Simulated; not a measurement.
# Ca, a composed functional: a self-consistent calculation at fixed positions

Program: an electronic-structure code (development build), plane waves with its own PAW datasets. The system is an isolated atom, molecule or cluster in a periodic box.

## Input

Lengths are in Å, energies in eV and positions fractional. Keys for the starting density, mixing and convergence are left out.

```yaml
crystal:
  lattice:
    - [8.431777, 0.0, 0.0]
    - [0.0, 8.767663, 0.0]
    - [0.0, 0.0, 8.725406]
  atoms:
    - { symbol: Ca, position: [0.5, 0.5, 0.5], spin: 2.0 }
kpoints:
  mp_grid: { grid: [1, 1, 1], shift: [0, 0, 0] }
magnetization:
  spin_polarized: true
scf:
  occupations: { method: fermi_dirac }
hamiltonian:
  pseudopotentials: { kind: paw }
  xc: { preset: r2scan0, exx: 0.094 }
basis:
  ecutwfc: 500
```

## Result

- Free energy: -1819.7553 eV per cell, -1819.7553 eV per atom (its zero depends on the PAW datasets)
- Valence electrons: 10
- k-points at the start of the run: 1
- Spin: collinear, with every site's spin moment under 0.01 μB

Electrons near each atom are the smooth valence density's integral over a sphere (radii in Å: Ca 1.40). The spheres may overlap, only waves up to 11 Å⁻¹ are summed, and the values aren't ionic charges.

| Atom | Electrons |
|---|---|
| Ca 1 | 8.17 |

Long-wave Fourier components of the smooth valence density, as its integral over the cell times exp(-iG·r), in electrons:

| h k l | d, Å | Re | Im |
|---|---|---|---|
| 0 1 0 | 8.768 | -8.88 | 0.00 |
| 0 0 1 | 8.725 | -8.87 | 0.00 |
| 1 0 0 | 8.432 | -8.79 | 0.00 |
| 0 1 1 | 6.185 | 8.08 | 0.00 |
| 0 1 -1 | 6.185 | 8.08 | 0.00 |
| 1 1 0 | 6.077 | 8.02 | 0.00 |
| 1 -1 0 | 6.077 | 8.02 | 0.00 |
| 1 0 1 | 6.063 | 8.01 | 0.00 |
| 1 0 -1 | 6.063 | 8.01 | 0.00 |
| 1 1 1 | 4.987 | -7.42 | 0.00 |
| 1 1 -1 | 4.987 | -7.42 | 0.00 |
| 1 -1 1 | 4.987 | -7.42 | 0.00 |
| 1 -1 -1 | 4.987 | -7.42 | 0.00 |
| 0 2 0 | 4.384 | 7.01 | 0.00 |

This state isn't known to be the ground state.
